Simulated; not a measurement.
# H2BaGa2, r2SCAN: a self-consistent calculation at fixed positions

Program: an electronic-structure code (development build), plane waves with its own PAW datasets. The cell matches entry 4123998 of the Crystallography Open Database, at 1.035 times its volume per atom.

## Input

Lengths are in Å, energies in eV and positions fractional. Keys for the starting density, mixing and convergence are left out.

```yaml
crystal:
  lattice:
    - [2.290165, 3.96668, 0.0]
    - [-2.290165, 3.96668, 0.0]
    - [0.0, 0.0, 4.955063]
  atoms:
    - { symbol: H, position: [0.3333, 0.3334, 0.1232] }
    - { symbol: H, position: [0.6667, 0.6666, 0.8768] }
    - { symbol: Ba, position: [0.0, 0.0, 0.0] }
    - { symbol: Ga, position: [0.3333, 0.3334, 0.468] }
    - { symbol: Ga, position: [0.6667, 0.6666, 0.532] }
kpoints:
  mp_grid: { grid: [5, 5, 4], shift: [0.0, 0.0, 0.5] }
magnetization:
  spin_polarized: false
scf:
  occupations: { method: cold, width: 0.1447 }
  lower_state_search: "off"
hamiltonian:
  pseudopotentials: { kind: paw }
  xc: r2scan
basis:
  ecutwfc: 500
```

## Result

- Free energy: -13579.5963 eV per cell, -2715.9193 eV per atom (its zero depends on the PAW datasets)
- Energy extrapolated to zero smearing: -13579.5948 eV per cell
- Valence electrons: 38
- k-points at the start of the run: 30
- Spin: not polarised

Electrons near each atom are the smooth valence density's integral over a sphere (radii in Å: H 0.66, Ba 1.40, Ga 1.40). The spheres may overlap, only waves up to 11 Å⁻¹ are summed, and the values aren't ionic charges.

| Atom | Electrons |
|---|---|
| H 1 | 0.67 |
| H 2 | 0.67 |
| Ba 3 | 7.35 |
| Ga 4 | 12.12 |
| Ga 5 | 12.12 |

Long-wave Fourier components of the smooth valence density, as its integral over the cell times exp(-iG·r), in electrons:

| h k l | d, Å | Re | Im |
|---|---|---|---|
| 0 0 1 | 4.955 | -14.3 | 0.00 |
| 0 1 0 | 3.967 | -6.13 | 0.00 |
| 1 0 0 | 3.967 | -6.12 | 0.00 |
| 1 1 0 | 3.967 | -6.12 | 0.00 |
| 0 1 1 | 3.097 | 8.04 | 0.00 |
| 0 1 -1 | 3.097 | 16.2 | 0.00 |
| 1 0 1 | 3.097 | 8.03 | 0.00 |
| 1 0 -1 | 3.097 | 16.2 | 0.00 |
| 1 1 1 | 3.097 | 16.2 | 0.00 |
| 1 1 -1 | 3.097 | 8.03 | 0.00 |
| 0 0 2 | 2.478 | 17.2 | 0.00 |
| 1 -1 0 | 2.290 | 18.1 | 0.00 |
| 1 2 0 | 2.290 | 18.1 | 0.00 |
| 2 1 0 | 2.290 | 18.1 | 0.00 |

This state isn't known to be the ground state.
